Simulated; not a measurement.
# Al2Te6, PBE: a self-consistent calculation at fixed positions

Program: an electronic-structure code (development build), plane waves with its own PAW datasets. The cell is a known structure type with other elements put in, at an estimated volume. It was generated, and needn't be a real material.

## Input

Lengths are in Å, energies in eV and positions fractional. Keys for the starting density, mixing and convergence are left out.

```yaml
crystal:
  lattice:
    - [3.361643, 5.822534, 0.0]
    - [-3.361643, 5.822534, 0.0]
    - [0.0, -3.88169, 5.663796]
  atoms:
    - { symbol: Al, position: [0.0, 0.0, 0.0] }
    - { symbol: Te, position: [0.1752, 0.3241, 0.249] }
    - { symbol: Te, position: [0.7497, 0.1752, 0.249] }
    - { symbol: Te, position: [0.3241, 0.7497, 0.249] }
    - { symbol: Te, position: [0.8248, 0.6759, 0.751] }
    - { symbol: Te, position: [0.2503, 0.8248, 0.751] }
    - { symbol: Te, position: [0.6759, 0.2503, 0.751] }
    - { symbol: Al, position: [0.5, 0.5, 0.5] }
kpoints:
  mp_grid: { grid: [3, 3, 3], shift: [0.0, 0.0, 0.0] }
magnetization:
  spin_polarized: false
scf:
  occupations: { method: gaussian, width: 0.2337 }
  lower_state_search: "off"
hamiltonian:
  pseudopotentials: { kind: paw }
  xc: pbe
basis:
  ecutwfc: 420
```

## Result

- Free energy: -42949.5593 eV per cell, -5368.6949 eV per atom (its zero depends on the PAW datasets)
- Energy extrapolated to zero smearing: -42949.4876 eV per cell
- Valence electrons: 102
- k-points at the start of the run: 6
- Spin: not polarised

Electrons near each atom are the smooth valence density's integral over a sphere (radii in Å: Al 1.40, Te 1.40). The spheres may overlap, only waves up to 11 Å⁻¹ are summed, and the values aren't ionic charges.

| Atom | Electrons |
|---|---|
| Al 1 | 3.07 |
| Te 2 | 14.22 |
| Te 3 | 14.22 |
| Te 4 | 14.22 |
| Te 5 | 14.22 |
| Te 6 | 14.22 |
| Te 7 | 14.22 |
| Al 8 | 3.04 |

Long-wave Fourier components of the smooth valence density, as its integral over the cell times exp(-iG·r), in electrons:

| h k l | d, Å | Re | Im |
|---|---|---|---|
| 0 0 1 | 5.664 | 0.51 | 0.00 |
| 1 1 -1 | 5.508 | 0.06 | 0.00 |
| 0 1 0 | 5.508 | 0.06 | 0.00 |
| 1 0 0 | 5.508 | 0.06 | 0.00 |
| 0 1 -1 | 4.803 | 23.0 | 0.00 |
| 1 0 -1 | 4.803 | 23.0 | 0.00 |
| 1 1 0 | 4.803 | 23.0 | 0.00 |
| 1 1 -2 | 3.432 | -14.6 | 0.00 |
| 1 0 1 | 3.432 | -14.6 | 0.00 |
| 0 1 1 | 3.432 | -14.6 | 0.00 |
| 2 1 -1 | 3.362 | -22.9 | 0.00 |
| 1 2 -1 | 3.362 | -22.9 | 0.00 |
| 1 -1 0 | 3.362 | -22.9 | 0.00 |
| 0 1 -2 | 2.935 | 0.15 | 0.00 |

This state isn't known to be the ground state.
